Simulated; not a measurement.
# AgLi2Pb, HSE06: a self-consistent calculation at fixed positions

Program: an electronic-structure code (development build), plane waves with its own PAW datasets. The cell is strained, with displaced atoms. It was generated, and needn't be a real material.

## Input

Lengths are in Å, energies in eV and positions fractional. Keys for the starting density, mixing and convergence are left out.

```yaml
crystal:
  lattice:
    - [-0.083519, 3.395032, 3.554333]
    - [3.116176, -0.007131, 3.477945]
    - [3.170665, 3.373132, -0.061619]
  atoms:
    - { symbol: Ag, position: [0.711979, 0.70212, 0.771034] }
    - { symbol: Li, position: [0.288419, 0.216011, 0.214331] }
    - { symbol: Pb, position: [0.992907, 0.110496, 0.963556] }
    - { symbol: Li, position: [0.497648, 0.504856, 0.48223] }
kpoints:
  mp_grid: { grid: [3, 3, 3], shift: [0, 0, 0] }
magnetization:
  spin_polarized: false
scf:
  occupations: { method: cold, width: 0.1789 }
hamiltonian:
  pseudopotentials: { kind: paw }
  xc: hse06
basis:
  ecutwfc: 420
```

## Result

The hybrid ran on the mesh above. Its free energy and density were then corrected to a 5×5×5 mesh, by adding the change that a PBE run showed between the two meshes.

- Free energy: -19912.9931 eV per cell, -4978.2483 eV per atom (its zero depends on the PAW datasets)
- Valence electrons: 39
- k-points at the start of the run: 14
- Spin: not polarised

Electrons near each atom are the smooth valence density's integral over a sphere (radii in Å: Ag 1.40, Li 1.40, Pb 1.40). The spheres may overlap, only waves up to 11 Å⁻¹ are summed, and the values aren't ionic charges.

| Atom | Electrons |
|---|---|
| Ag 1 | 18.31 |
| Li 2 | 2.71 |
| Pb 3 | 12.30 |
| Li 4 | 2.62 |

Long-wave Fourier components of the smooth valence density, as the integral over the cell of the density times exp(-iG·r), in electrons:

| h k l | d, Å | Re | Im |
|---|---|---|---|
| 1 0 0 | 3.954 | 3.37 | 12.8 |
| 0 0 1 | 3.919 | 9.58 | 14.5 |
| 0 1 0 | 3.837 | 1.17 | 6.05 |
| 1 1 1 | 3.823 | 11.8 | -15.4 |
| 1 1 0 | 3.545 | -5.07 | -12.5 |
| 1 0 1 | 3.388 | -5.52 | 1.09 |
| 0 1 1 | 3.183 | -5.71 | -6.44 |
| 2 1 1 | 2.454 | 17.1 | 4.38 |
| 0 1 -1 | 2.444 | 16.3 | -0.39 |
| 1 0 -1 | 2.418 | 18.4 | 1.86 |
| 1 -1 0 | 2.330 | 17.0 | 2.31 |
| 1 2 1 | 2.321 | 13.0 | 2.44 |
| 1 1 2 | 2.310 | 17.8 | 2.65 |
| 2 1 0 | 2.136 | 9.15 | -7.68 |

This state isn't known to be the ground state.
